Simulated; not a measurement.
# Si2ErPd2, r2SCAN: a self-consistent calculation at fixed positions

Program: an electronic-structure code (development build), plane waves with its own PAW datasets. The cell is strained, with displaced atoms. It was generated, and needn't be a real material.

## Input

Lengths are in Å, energies in eV and positions fractional. Keys for the starting density, mixing and convergence are left out.

```yaml
crystal:
  lattice:
    - [0.039548, 4.057425, -0.000674]
    - [4.094131, 0.039548, -0.019448]
    - [2.090374, 2.049302, -5.082645]
  atoms:
    - { symbol: Si, position: [0.36751, 0.394175, 0.261162] }
    - { symbol: Si, position: [0.623697, 0.629148, 0.745714] }
    - { symbol: Er, position: [0.046391, 0.98584, 0.968568], spin: 3.0 }
    - { symbol: Pd, position: [0.753659, 0.265251, 0.46712], spin: 1.0 }
    - { symbol: Pd, position: [0.29514, 0.690063, 0.457437], spin: 1.0 }
kpoints:
  mp_grid: { grid: [5, 5, 4], shift: [0.5, 0.0, 0.0] }
magnetization:
  spin_polarized: true
scf:
  occupations: { method: gaussian, width: 0.0282 }
hamiltonian:
  pseudopotentials: { kind: paw }
  xc: r2scan
basis:
  ecutwfc: 500
```

## Result

- Free energy: -27351.4834 eV per cell, -5470.2967 eV per atom (its zero depends on the PAW datasets)
- Energy extrapolated to zero smearing: -27351.4831 eV per cell
- Valence electrons: 66
- k-points at the start of the run: 51
- Spin: collinear
- Total spin moment of the cell: about 2.9 μB

Electrons near each atom are the smooth valence density's integral over a sphere (radii in Å: Si 1.40, Er 1.40, Pd 1.40). The spheres may overlap, only waves up to 11 Å⁻¹ are summed, and the values aren't ionic charges. The spin moments are the program's own, from other spheres that don't overlap.

| Atom | Electrons | Spin moment, μB |
|---|---|---|
| Si 1 | 4.88 | 0.00 |
| Si 2 | 3.56 | -0.01 |
| Er 3 | 19.77 | 2.91 |
| Pd 4 | 17.81 | -0.01 |
| Pd 5 | 17.97 | 0.00 |

Long-wave Fourier components of the smooth valence density, as the integral over the cell of the density times exp(-iG·r), in electrons:

| h k l | d, Å | Re | Im |
|---|---|---|---|
| 0 0 1 | 5.072 | -11.9 | -3.58 |
| 0 1 1 | 3.808 | 20.2 | 7.57 |
| 0 1 0 | 3.784 | 7.29 | 0.78 |
| 1 0 1 | 3.767 | 16.5 | -1.36 |
| 1 0 0 | 3.767 | 9.65 | -4.24 |
| 1 1 1 | 2.910 | -6.01 | -5.31 |
| 1 -1 0 | 2.854 | -5.35 | 1.18 |
| 0 1 2 | 2.619 | 7.59 | 2.37 |
| 1 0 2 | 2.598 | 12.5 | 0.84 |
| 1 0 -1 | 2.597 | 15.4 | -7.26 |
| 0 1 -1 | 2.595 | 17.9 | -1.88 |
| 0 0 2 | 2.536 | 28.2 | 14.1 |
| 1 1 2 | 2.531 | 29.9 | 11.3 |
| 1 1 0 | 2.517 | 32.1 | -2.72 |

This state isn't known to be the ground state. An open f shell has many self-consistent states, and a run often ends in a higher one.
